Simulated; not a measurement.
# Cr4Sn8, PBE: a self-consistent calculation at fixed positions

Program: an electronic-structure code (development build), plane waves with its own PAW datasets. The cell is a slab in vacuum. It was generated, and needn't be a real material.

## Input

Lengths are in Å, energies in eV and positions fractional. Keys for the starting density, mixing and convergence are left out.

```yaml
crystal:
  lattice:
    - [9.566262, 0.0, 0.0]
    - [-1.670619, -5.265077, 0.0]
    - [0.0, 0.0, 16.096014]
  atoms:
    - { symbol: Cr, position: [0.721968, 0.082423, 0.125063] }
    - { symbol: Cr, position: [0.252604, 0.330258, 0.107012] }
    - { symbol: Cr, position: [0.735933, 0.828245, 0.271087] }
    - { symbol: Cr, position: [0.282794, 0.597116, 0.261177] }
    - { symbol: Sn, position: [0.131756, 0.76752, 0.117086] }
    - { symbol: Sn, position: [0.809897, 0.62371, 0.123368] }
    - { symbol: Sn, position: [0.305113, 0.08231, 0.273608] }
    - { symbol: Sn, position: [0.625848, 0.269856, 0.280203] }
    - { symbol: Sn, position: [0.008097, 0.207226, 0.221204] }
    - { symbol: Sn, position: [0.995834, 0.151624, 0.044736] }
    - { symbol: Sn, position: [0.52715, 0.708339, 0.187475] }
    - { symbol: Sn, position: [0.517872, 0.240261, 0.078514] }
kpoints:
  mp_grid: { grid: [2, 4, 1], shift: [0.0, 0.5, 0.0] }
magnetization:
  spin_polarized: false
scf:
  occupations: { method: fermi_dirac }
  lower_state_search: "off"
hamiltonian:
  pseudopotentials: { kind: paw }
  xc: pbe
basis:
  ecutwfc: 420
```

## Result

- Free energy: -61693.2073 eV per cell, -5141.1006 eV per atom (its zero depends on the PAW datasets)
- Energy extrapolated to zero smearing: -61692.8903 eV per cell
- Valence electrons: 168
- k-points at the start of the run: 4
- Spin: not polarised

Electrons near each atom are the smooth valence density's integral over a sphere (radii in Å: Cr 1.40, Sn 1.40). The spheres may overlap, only waves up to 11 Å⁻¹ are summed, and the values aren't ionic charges.

| Atom | Electrons |
|---|---|
| Cr 1 | 13.36 |
| Cr 2 | 13.12 |
| Cr 3 | 13.23 |
| Cr 4 | 13.12 |
| Sn 5 | 12.18 |
| Sn 6 | 12.27 |
| Sn 7 | 12.25 |
| Sn 8 | 12.18 |
| Sn 9 | 12.21 |
| Sn 10 | 12.29 |
| Sn 11 | 12.57 |
| Sn 12 | 12.29 |

Long-wave Fourier components of the smooth valence density, as its integral over the cell times exp(-iG·r), in electrons:

| h k l | d, Å | Re | Im |
|---|---|---|---|
| 0 0 1 | 16.096 | 65.9 | -128 |
| 1 0 0 | 9.118 | -6.20 | 2.88 |
| 0 0 2 | 8.048 | -48.5 | -68.8 |
| 1 0 1 | 7.934 | 11.4 | 13.1 |
| 1 0 -1 | 7.934 | 6.88 | -9.21 |
| 1 0 2 | 6.034 | 20.5 | -7.68 |
| 1 0 -2 | 6.034 | 13.2 | 6.93 |
| 0 0 3 | 5.365 | -18.3 | 0.36 |
| 1 -1 0 | 5.307 | 12.8 | 12.8 |
| 0 1 0 | 5.265 | 9.55 | -17.4 |
| 1 -1 1 | 5.040 | 19.4 | -4.07 |
| 1 -1 -1 | 5.040 | -4.87 | 12.2 |
| 0 1 1 | 5.004 | -2.26 | -19.2 |
| 0 1 -1 | 5.004 | 8.50 | -8.25 |

This state isn't known to be the ground state.
